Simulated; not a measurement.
# S2IrRb2, r2SCAN: a self-consistent calculation at fixed positions

Program: an electronic-structure code (development build), plane waves with its own PAW datasets. The cell is a known structure type with other elements put in, then strained and with its atoms displaced. It was generated, and needn't be a real material.

## Input

Lengths are in Å, energies in eV and positions fractional. Keys for the starting density, mixing and convergence are left out.

```yaml
crystal:
  lattice:
    - [-0.027637, -0.008265, 3.597451]
    - [4.89535, -3.652067, 1.769578]
    - [4.898783, 3.619475, -1.844518]
  atoms:
    - { symbol: S, position: [0.725974, 0.789115, 0.203154] }
    - { symbol: S, position: [0.302611, 0.201372, 0.80926] }
    - { symbol: Ir, position: [0.946839, 0.020929, 0.979261] }
    - { symbol: Rb, position: [0.581306, 0.663555, 0.705305] }
    - { symbol: Rb, position: [0.478406, 0.320705, 0.291384] }
kpoints:
  mp_grid: { grid: [6, 3, 3], shift: [0.5, 0.5, 0.0] }
magnetization:
  spin_polarized: false
scf:
  occupations: { method: fermi_dirac }
  lower_state_search: "off"
hamiltonian:
  pseudopotentials: { kind: paw }
  xc: r2scan
basis:
  ecutwfc: 500
```

## Result

- Free energy: -20320.2130 eV per cell, -4064.0426 eV per atom (its zero depends on the PAW datasets)
- Energy extrapolated to zero smearing: -20320.1681 eV per cell
- Valence electrons: 47
- k-points at the start of the run: 27
- Spin: not polarised

Electrons near each atom are the smooth valence density's integral over a sphere (radii in Å: S 1.32, Ir 1.40, Rb 1.40). The spheres may overlap, only waves up to 11 Å⁻¹ are summed, and the values aren't ionic charges.

| Atom | Electrons |
|---|---|
| S 1 | 5.44 |
| S 2 | 5.79 |
| Ir 3 | 16.31 |
| Rb 4 | 7.49 |
| Rb 5 | 7.49 |

Long-wave Fourier components of the smooth valence density, as its integral over the cell times exp(-iG·r), in electrons:

| h k l | d, Å | Re | Im |
|---|---|---|---|
| 0 1 0 | 5.853 | 10.5 | -2.15 |
| 0 0 1 | 5.815 | 13.9 | 1.71 |
| 0 1 1 | 4.897 | 13.5 | -0.66 |
| 0 1 -1 | 3.631 | 15.6 | -3.05 |
| 1 0 -1 | 3.393 | 9.80 | 1.55 |
| 1 1 0 | 3.360 | 6.10 | 2.41 |
| 1 1 -1 | 3.229 | -0.33 | 2.11 |
| 1 0 0 | 3.217 | 0.33 | 5.29 |
| 0 2 1 | 2.985 | 18.5 | -0.45 |
| 0 1 2 | 2.970 | 18.6 | 1.68 |
| 0 2 0 | 2.926 | 0.59 | -3.23 |
| 0 0 2 | 2.908 | -1.52 | 2.65 |
| 1 -1 -1 | 2.710 | 11.0 | 2.19 |
| 1 0 -2 | 2.709 | 11.8 | -0.27 |

This state isn't known to be the ground state.
